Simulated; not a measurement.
# Bi4Ce2Au2, PBE: a self-consistent calculation at fixed positions

Program: an electronic-structure code (development build), plane waves with its own PAW datasets. The cell is strained, with displaced atoms. It was generated, and needn't be a real material.

## Input

Lengths are in Å, energies in eV and positions fractional. Keys for the starting density, mixing and convergence are left out.

```yaml
crystal:
  lattice:
    - [4.701495, -0.033327, 0.024568]
    - [-0.033327, 4.689049, 0.000176]
    - [0.052752, 0.000379, 9.982717]
  atoms:
    - { symbol: Bi, position: [0.226337, 0.280272, 0.809411] }
    - { symbol: Bi, position: [0.76368, 0.715858, 0.176524] }
    - { symbol: Ce, position: [0.717502, 0.776475, 0.761869], spin: 1.0 }
    - { symbol: Ce, position: [0.270885, 0.256654, 0.261061], spin: -1.0 }
    - { symbol: Bi, position: [0.767396, 0.263973, 0.505095] }
    - { symbol: Bi, position: [0.214874, 0.697034, 0.503442] }
    - { symbol: Au, position: [0.800244, 0.220482, 0.994737] }
    - { symbol: Au, position: [0.23659, 0.774285, 0.006273] }
kpoints:
  mp_grid: { grid: [4, 4, 2], shift: [0.5, 0.0, 0.5] }
magnetization:
  spin_polarized: true
scf:
  occupations: { method: gaussian, width: 0.0255 }
hamiltonian:
  pseudopotentials: { kind: paw }
  xc: pbe
basis:
  ecutwfc: 420
```

## Result

- Free energy: -89039.8240 eV per cell, -11129.9780 eV per atom (its zero depends on the PAW datasets)
- Energy extrapolated to zero smearing: -89039.8225 eV per cell
- Valence electrons: 122
- k-points at the start of the run: 16
- Spin: collinear
- Total spin moment of the cell: about 0.0 μB

Electrons near each atom are the smooth valence density's integral over a sphere (radii in Å: Bi 1.40, Ce 1.40, Au 1.40). The spheres may overlap, only waves up to 11 Å⁻¹ are summed, and the values aren't ionic charges. The spin moments are the program's own, from other spheres that don't overlap.

| Atom | Electrons | Spin moment, μB |
|---|---|---|
| Bi 1 | 12.92 | -0.01 |
| Bi 2 | 12.92 | 0.01 |
| Ce 3 | 9.31 | 0.86 |
| Ce 4 | 9.31 | -0.88 |
| Bi 5 | 12.92 | -0.01 |
| Bi 6 | 12.92 | 0.00 |
| Au 7 | 17.86 | 0.00 |
| Au 8 | 17.83 | 0.00 |

Long-wave Fourier components of the smooth valence density, as its integral over the cell times exp(-iG·r), in electrons:

| h k l | d, Å | Re | Im |
|---|---|---|---|
| 0 0 1 | 9.982 | 19.6 | 1.14 |
| 0 0 2 | 4.991 | 23.0 | -0.43 |
| 1 0 0 | 4.701 | 9.79 | -0.51 |
| 0 1 0 | 4.689 | -3.03 | -0.64 |
| 1 0 1 | 4.270 | 7.32 | 1.36 |
| 0 1 1 | 4.244 | 13.8 | 4.03 |
| 0 1 -1 | 4.244 | 1.68 | 0.89 |
| 1 0 -1 | 4.236 | -0.81 | 0.70 |
| 1 0 2 | 3.440 | 20.0 | 0.78 |
| 0 1 2 | 3.418 | 17.0 | 1.49 |
| 0 1 -2 | 3.417 | -12.2 | 0.22 |
| 1 0 -2 | 3.404 | -3.01 | 0.70 |
| 1 -1 0 | 3.344 | -14.2 | 6.15 |
| 0 0 3 | 3.327 | -8.63 | -1.02 |

This state isn't known to be the ground state. An open f shell has many self-consistent states, and a run often ends in a higher one.
